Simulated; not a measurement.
# Yb2Cu2Si2, PBE: a self-consistent calculation at fixed positions

Program: an electronic-structure code (development build), plane waves with its own PAW datasets. The cell is disordered. It was generated, and needn't be a real material.

## Input

Lengths are in Å, energies in eV and positions fractional. Keys for the starting density, mixing and convergence are left out.

```yaml
crystal:
  lattice:
    - [4.943853, 0.263412, -0.461901]
    - [-0.72022, 4.455305, -0.064207]
    - [0.465938, -0.621594, 5.178756]
  atoms:
    - { symbol: Yb, position: [0.444551, 0.169569, 0.995977] }
    - { symbol: Yb, position: [0.856897, 0.687921, 0.826611] }
    - { symbol: Cu, position: [0.950479, 0.511699, 0.301142] }
    - { symbol: Cu, position: [0.569472, 0.844052, 0.394602] }
    - { symbol: Si, position: [0.996869, 0.11011, 0.530904] }
    - { symbol: Si, position: [0.329947, 0.487208, 0.616944] }
kpoints:
  mp_grid: { grid: [4, 4, 4], shift: [0.5, 0.0, 0.0] }
magnetization:
  spin_polarized: false
scf:
  occupations: { method: fermi_dirac }
  lower_state_search: "off"
hamiltonian:
  pseudopotentials: { kind: paw }
  xc: pbe
basis:
  ecutwfc: 420
```

## Result

- Free energy: -42111.6613 eV per cell, -7018.6102 eV per atom (its zero depends on the PAW datasets)
- Energy extrapolated to zero smearing: -42111.5477 eV per cell
- Valence electrons: 94
- k-points at the start of the run: 32
- Spin: not polarised

Electrons near each atom are the smooth valence density's integral over a sphere (radii in Å: Yb 1.40, Cu 1.40, Si 1.40). The spheres may overlap, only waves up to 11 Å⁻¹ are summed, and the values aren't ionic charges.

| Atom | Electrons |
|---|---|
| Yb 1 | 22.06 |
| Yb 2 | 22.24 |
| Cu 3 | 18.62 |
| Cu 4 | 18.60 |
| Si 5 | 3.52 |
| Si 6 | 3.58 |

Long-wave Fourier components of the smooth valence density, as its integral over the cell times exp(-iG·r), in electrons:

| h k l | d, Å | Re | Im |
|---|---|---|---|
| 0 0 1 | 5.179 | 6.56 | -5.74 |
| 1 0 0 | 4.943 | -4.37 | 19.3 |
| 0 1 0 | 4.440 | -5.92 | 14.4 |
| 0 1 -1 | 3.647 | 8.61 | -20.3 |
| 1 0 -1 | 3.622 | -3.61 | -9.27 |
| 1 0 1 | 3.531 | -8.95 | -1.45 |
| 1 -1 0 | 3.495 | -8.75 | -21.3 |
| 0 1 1 | 3.149 | -1.32 | -13.9 |
| 1 1 0 | 3.139 | -54.5 | 4.94 |
| 1 -1 1 | 3.039 | 22.1 | -12.0 |
| 1 1 -1 | 2.840 | 6.34 | 12.1 |
| 1 -1 -1 | 2.774 | -9.55 | -52.9 |
| 0 0 2 | 2.590 | -0.65 | 33.2 |
| 1 1 1 | 2.552 | -16.6 | 24.7 |

This state isn't known to be the ground state.
